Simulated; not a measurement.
# Sm2O2Cl2, LDA: a self-consistent calculation at fixed positions

Program: an electronic-structure code (development build), plane waves with its own PAW datasets. The cell is strained, with displaced atoms. It was generated, and needn't be a real material.

## Input

Lengths are in Å, energies in eV and positions fractional. Keys for the starting density, mixing and convergence are left out.

```yaml
crystal:
  lattice:
    - [3.91524, 0.004739, -0.035045]
    - [0.004739, 3.71033, 0.071673]
    - [-0.059151, 0.120973, 6.930874]
  atoms:
    - { symbol: Sm, position: [0.015485, 0.50201, 0.179108] }
    - { symbol: Sm, position: [0.487089, 0.024021, 0.817092] }
    - { symbol: O, position: [0.021997, 0.993518, 0.013711] }
    - { symbol: O, position: [0.48547, 0.498088, 0.992231] }
    - { symbol: Cl, position: [0.010489, 0.505476, 0.623321] }
    - { symbol: Cl, position: [0.523103, 0.031041, 0.372502] }
kpoints:
  mp_grid: { grid: [5, 5, 3], shift: [0.5, 0.0, 0.5] }
magnetization:
  spin_polarized: false
scf:
  occupations: { method: fermi_dirac }
  lower_state_search: "off"
hamiltonian:
  pseudopotentials: { kind: paw }
  xc: lda
basis:
  ecutwfc: 420
```

## Result

- Free energy: -19300.0812 eV per cell, -3216.6802 eV per atom (its zero depends on the PAW datasets)
- Energy extrapolated to zero smearing: -19299.3464 eV per cell
- Valence electrons: 58
- k-points at the start of the run: 38
- Spin: not polarised

Electrons near each atom are the smooth valence density's integral over a sphere (radii in Å: Sm 1.40, O 0.95, Cl 1.28). The spheres may overlap, only waves up to 11 Å⁻¹ are summed, and the values aren't ionic charges.

| Atom | Electrons |
|---|---|
| Sm 1 | 13.87 |
| Sm 2 | 13.82 |
| O 3 | 5.70 |
| O 4 | 5.69 |
| Cl 5 | 6.23 |
| Cl 6 | 6.23 |

Long-wave Fourier components of the smooth valence density, as its integral over the cell times exp(-iG·r), in electrons:

| h k l | d, Å | Re | Im |
|---|---|---|---|
| 0 0 1 | 6.926 | 14.4 | -0.20 |
| 1 0 0 | 3.915 | -0.01 | -2.73 |
| 0 1 0 | 3.708 | -0.20 | -2.01 |
| 0 0 2 | 3.463 | -3.03 | -0.66 |
| 1 0 -1 | 3.434 | -0.40 | 10.4 |
| 1 0 1 | 3.383 | 0.52 | -14.3 |
| 0 1 1 | 3.321 | 0.62 | 10.9 |
| 0 1 -1 | 3.220 | -0.89 | -10.5 |
| 1 1 0 | 2.696 | -12.9 | 2.70 |
| 1 -1 0 | 2.688 | -12.8 | -1.59 |
| 1 0 -2 | 2.617 | 1.13 | 18.0 |
| 0 1 2 | 2.579 | 1.16 | 16.3 |
| 1 0 2 | 2.572 | -0.40 | -17.7 |
| 1 -1 -1 | 2.540 | 3.79 | -0.76 |

This state isn't known to be the ground state.
